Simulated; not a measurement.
# Co2Ga4, r2SCAN: a self-consistent calculation at fixed positions

Program: an electronic-structure code (development build), plane waves with its own PAW datasets. The cell is a known structure type with other elements put in, then strained and with its atoms displaced. It was generated, and needn't be a real material.

## Input

Lengths are in Å, energies in eV and positions fractional. Keys for the starting density, mixing and convergence are left out.

```yaml
crystal:
  lattice:
    - [0.002742, 4.714045, -0.008195]
    - [0.004566, -2.364584, 4.352131]
    - [4.084391, 2.359406, 0.001497]
  atoms:
    - { symbol: Co, position: [0.005247, 0.010653, 0.006358] }
    - { symbol: Co, position: [0.342093, 0.54723, 0.440013] }
    - { symbol: Ga, position: [0.698084, 0.97541, 0.697011] }
    - { symbol: Ga, position: [0.287634, 0.037118, 0.328767] }
    - { symbol: Ga, position: [0.575407, 0.551005, 0.862097] }
    - { symbol: Ga, position: [0.008137, 0.534104, 0.123901] }
kpoints:
  mp_grid: { grid: [5, 4, 5], shift: [0.5, 0.5, 0.5] }
magnetization:
  spin_polarized: false
scf:
  occupations: { method: cold, width: 0.1515 }
  lower_state_search: "off"
hamiltonian:
  pseudopotentials: { kind: paw }
  xc: r2scan
basis:
  ecutwfc: 500
```

## Result

- Free energy: -25421.8112 eV per cell, -4236.9685 eV per atom (its zero depends on the PAW datasets)
- Energy extrapolated to zero smearing: -25421.8112 eV per cell
- Valence electrons: 86
- k-points at the start of the run: 50
- Spin: not polarised

Electrons near each atom are the smooth valence density's integral over a sphere (radii in Å: Co 1.39, Ga 1.40). The spheres may overlap, only waves up to 11 Å⁻¹ are summed, and the values aren't ionic charges.

| Atom | Electrons |
|---|---|
| Co 1 | 16.76 |
| Co 2 | 16.72 |
| Ga 3 | 12.54 |
| Ga 4 | 12.38 |
| Ga 5 | 12.61 |
| Ga 6 | 12.33 |

Long-wave Fourier components of the smooth valence density, as its integral over the cell times exp(-iG·r), in electrons:

| h k l | d, Å | Re | Im |
|---|---|---|---|
| 0 1 0 | 4.348 | 0.99 | 8.15 |
| 0 0 1 | 4.083 | 6.84 | -4.58 |
| 1 -1 0 | 3.700 | 16.1 | 10.5 |
| 1 -1 1 | 3.700 | -3.05 | -1.55 |
| 1 0 1 | 3.695 | -1.30 | 1.88 |
| 1 0 0 | 3.688 | 1.78 | -8.23 |
| 0 1 1 | 2.981 | 2.13 | 3.85 |
| 0 1 -1 | 2.972 | 7.49 | -4.82 |
| 1 -2 0 | 2.368 | 12.2 | -8.08 |
| 1 -2 1 | 2.366 | -4.97 | 0.34 |
| 1 1 1 | 2.362 | -0.34 | -3.08 |
| 1 1 0 | 2.358 | 10.0 | 2.34 |
| 2 -1 1 | 2.357 | -1.51 | 8.18 |
| 1 0 2 | 2.277 | 23.3 | -28.1 |

This state isn't known to be the ground state.
